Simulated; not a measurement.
# F11NaZr2Ag, PBE: a self-consistent calculation at fixed positions

Program: an electronic-structure code (development build), plane waves with its own PAW datasets. The cell is disordered. It was generated, and needn't be a real material.

## Input

Lengths are in Å, energies in eV and positions fractional. Keys for the starting density, mixing and convergence are left out.

```yaml
crystal:
  lattice:
    - [6.442936, 0.795543, 0.167912]
    - [0.271617, 6.090191, -0.345976]
    - [1.047504, -0.283827, 6.007313]
  atoms:
    - { symbol: F, position: [0.638075, 0.213732, 0.327284] }
    - { symbol: F, position: [0.605536, 0.967179, 0.482868] }
    - { symbol: F, position: [0.433066, 0.548299, 0.757912] }
    - { symbol: F, position: [0.224945, 0.336191, 0.814212] }
    - { symbol: Na, position: [0.011793, 0.014158, 0.400595] }
    - { symbol: F, position: [0.046108, 0.398071, 0.609761] }
    - { symbol: F, position: [0.913624, 0.622974, 0.255206] }
    - { symbol: F, position: [0.856367, 0.854336, 0.070972] }
    - { symbol: Zr, position: [0.507549, 0.680268, 0.191086] }
    - { symbol: Zr, position: [0.613615, 0.151774, 0.887843] }
    - { symbol: F, position: [0.17259, 0.565629, 0.053275] }
    - { symbol: F, position: [0.988914, 0.614336, 0.855531] }
    - { symbol: F, position: [0.942954, 0.344577, 0.96358] }
    - { symbol: F, position: [0.220735, 0.302201, 0.190546] }
    - { symbol: Ag, position: [0.193708, 0.928697, 0.851758] }
kpoints:
  mp_grid: { grid: [3, 3, 3], shift: [0.0, 0.5, 0.5] }
magnetization:
  spin_polarized: false
scf:
  occupations: { method: fermi_dirac }
  lower_state_search: "off"
hamiltonian:
  pseudopotentials: { kind: paw }
  xc: pbe
basis:
  ecutwfc: 420
```

## Result

- Free energy: -26312.8609 eV per cell, -1754.1907 eV per atom (its zero depends on the PAW datasets)
- Energy extrapolated to zero smearing: -26312.6231 eV per cell
- Valence electrons: 129
- k-points at the start of the run: 14
- Spin: not polarised

Electrons near each atom are the smooth valence density's integral over a sphere (radii in Å: F 0.96, Na 1.40, Zr 1.40, Ag 1.40). The spheres may overlap, only waves up to 11 Å⁻¹ are summed, and the values aren't ionic charges.

| Atom | Electrons |
|---|---|
| F 1 | 6.57 |
| F 2 | 6.60 |
| F 3 | 6.57 |
| F 4 | 6.54 |
| Na 5 | 8.15 |
| F 6 | 6.49 |
| F 7 | 6.56 |
| F 8 | 6.60 |
| Zr 9 | 9.40 |
| Zr 10 | 9.39 |
| F 11 | 6.55 |
| F 12 | 6.52 |
| F 13 | 6.55 |
| F 14 | 6.53 |
| Ag 15 | 17.76 |

Long-wave Fourier components of the smooth valence density, as its integral over the cell times exp(-iG·r), in electrons:

| h k l | d, Å | Re | Im |
|---|---|---|---|
| 1 0 0 | 6.263 | 15.9 | -12.7 |
| 0 1 0 | 5.971 | -0.10 | -0.42 |
| 0 0 1 | 5.943 | 27.0 | 5.22 |
| 1 0 1 | 4.847 | 27.6 | -8.52 |
| 1 1 0 | 4.793 | -5.86 | 9.54 |
| 0 1 -1 | 4.516 | -13.4 | 5.66 |
| 1 -1 0 | 3.967 | -5.65 | 4.69 |
| 0 1 1 | 3.963 | -4.19 | 7.00 |
| 1 0 -1 | 3.921 | -10.9 | -14.9 |
| 1 1 1 | 3.837 | 5.53 | 8.05 |
| 1 -1 1 | 3.694 | 2.61 | -17.2 |
| 1 1 -1 | 3.633 | -4.70 | -1.94 |
| 2 0 0 | 3.132 | 9.81 | -19.0 |
| 2 0 1 | 3.046 | -7.73 | -0.42 |

This state isn't known to be the ground state.
